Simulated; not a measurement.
# Bi3Ba2, PBE: a self-consistent calculation at fixed positions

Program: an electronic-structure code (development build), plane waves with its own PAW datasets. The cell is strained, with displaced atoms. It was generated, and needn't be a real material.

## Input

Lengths are in Å, energies in eV and positions fractional. Keys for the starting density, mixing and convergence are left out.

```yaml
crystal:
  lattice:
    - [-2.650931, 4.145625, 5.334135]
    - [4.93736, -0.108087, -0.089449]
    - [2.471728, 3.804839, -5.147897]
  atoms:
    - { symbol: Bi, position: [0.999258, 0.022181, 0.956909] }
    - { symbol: Bi, position: [0.728372, 0.489705, 0.661709] }
    - { symbol: Bi, position: [0.349432, 0.461833, 0.270123] }
    - { symbol: Ba, position: [0.714604, 0.284162, 0.200726] }
    - { symbol: Ba, position: [0.330904, 0.742575, 0.750121] }
kpoints:
  mp_grid: { grid: [3, 4, 3], shift: [0.5, 0.5, 0.0] }
magnetization:
  spin_polarized: false
scf:
  occupations: { method: fermi_dirac }
  lower_state_search: "off"
hamiltonian:
  pseudopotentials: { kind: paw }
  xc: pbe
basis:
  ecutwfc: 420
```

## Result

- Free energy: -49091.8791 eV per cell, -9818.3758 eV per atom (its zero depends on the PAW datasets)
- Energy extrapolated to zero smearing: -49091.8326 eV per cell
- Valence electrons: 65
- k-points at the start of the run: 18
- Spin: not polarised

Electrons near each atom are the smooth valence density's integral over a sphere (radii in Å: Bi 1.40, Ba 1.40). The spheres may overlap, only waves up to 11 Å⁻¹ are summed, and the values aren't ionic charges.

| Atom | Electrons |
|---|---|
| Bi 1 | 12.81 |
| Bi 2 | 12.89 |
| Bi 3 | 12.92 |
| Ba 4 | 7.38 |
| Ba 5 | 7.36 |

Long-wave Fourier components of the smooth valence density, as its integral over the cell times exp(-iG·r), in electrons:

| h k l | d, Å | Re | Im |
|---|---|---|---|
| 1 0 0 | 6.446 | -1.78 | 3.12 |
| 0 0 1 | 6.174 | 6.20 | 1.87 |
| 1 0 -1 | 5.190 | 20.4 | -9.84 |
| 1 -1 -1 | 4.515 | -3.19 | 10.4 |
| 0 1 0 | 4.396 | -12.2 | -4.67 |
| 1 -1 0 | 4.273 | 9.81 | -1.65 |
| 0 1 1 | 4.110 | 4.62 | 2.54 |
| 1 0 1 | 3.969 | 3.31 | 3.41 |
| 2 -1 -1 | 3.389 | 20.4 | -9.90 |
| 1 -1 -2 | 3.231 | 17.3 | -8.65 |
| 2 0 -1 | 3.225 | 6.56 | 0.48 |
| 2 0 0 | 3.223 | -7.97 | 7.52 |
| 0 1 -1 | 3.215 | 21.8 | -5.49 |
| 1 1 0 | 3.213 | 20.5 | -3.24 |

This state isn't known to be the ground state.
